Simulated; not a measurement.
# SrB6, r2SCAN: a self-consistent calculation at fixed positions

Program: an electronic-structure code (development build), plane waves with its own PAW datasets. The cell is a known structure type with other elements put in, at an estimated volume, with no exact symmetry. It was generated, and needn't be a real material.

## Input

Lengths are in Å, energies in eV and positions fractional. Keys for the starting density, mixing and convergence are left out.

```yaml
crystal:
  lattice:
    - [4.02431171, 0.13969432, -0.02098314]
    - [0.13969432, 4.1701827, -0.06283764]
    - [-0.02098314, -0.06283764, 4.21362703]
  atoms:
    - { symbol: Sr, position: [0.020056, 0.97412, 0.966032] }
    - { symbol: B, position: [0.490347, 0.483842, 0.265839] }
    - { symbol: B, position: [0.533022, 0.440801, 0.812909] }
    - { symbol: B, position: [0.180409, 0.459257, 0.502747] }
    - { symbol: B, position: [0.79725, 0.512364, 0.469886] }
    - { symbol: B, position: [0.502099, 0.205375, 0.452276] }
    - { symbol: B, position: [0.494172, 0.754212, 0.542534] }
kpoints:
  mp_grid: { grid: [5, 4, 4], shift: [0.0, 0.0, 0.5] }
magnetization:
  spin_polarized: false
scf:
  occupations: { method: fermi_dirac }
  lower_state_search: "off"
hamiltonian:
  pseudopotentials: { kind: paw }
  xc: r2scan
basis:
  ecutwfc: 500
```

## Result

- Free energy: -4494.0112 eV per cell, -642.0016 eV per atom (its zero depends on the PAW datasets)
- Energy extrapolated to zero smearing: -4494.0059 eV per cell
- Valence electrons: 28
- k-points at the start of the run: 40
- Spin: not polarised

Electrons near each atom are the smooth valence density's integral over a sphere (radii in Å: Sr 1.40, B 1.15). The spheres may overlap, only waves up to 11 Å⁻¹ are summed, and the values aren't ionic charges.

| Atom | Electrons |
|---|---|
| Sr 1 | 8.10 |
| B 2 | 4.31 |
| B 3 | 3.21 |
| B 4 | 3.80 |
| B 5 | 4.05 |
| B 6 | 3.82 |
| B 7 | 3.70 |

Long-wave Fourier components of the smooth valence density, as its integral over the cell times exp(-iG·r), in electrons:

| h k l | d, Å | Re | Im |
|---|---|---|---|
| 0 0 1 | 4.212 | -1.30 | 0.77 |
| 0 1 0 | 4.162 | -1.17 | -0.21 |
| 1 0 0 | 4.017 | -0.46 | -0.44 |
| 0 1 -1 | 3.005 | 7.14 | -0.67 |
| 1 1 0 | 2.994 | 5.68 | 0.35 |
| 1 0 -1 | 2.920 | 5.58 | -1.60 |
| 0 1 1 | 2.918 | 5.72 | 2.07 |
| 1 0 1 | 2.895 | 5.64 | 0.67 |
| 1 -1 0 | 2.797 | 5.41 | -1.92 |
| 1 1 -1 | 2.473 | 4.73 | -0.33 |
| 1 1 1 | 2.409 | 5.21 | 1.06 |
| 1 -1 1 | 2.345 | 3.75 | -0.63 |
| 1 -1 -1 | 2.315 | 3.88 | -1.51 |
| 0 0 2 | 2.106 | 3.62 | 2.04 |

This state isn't known to be the ground state.
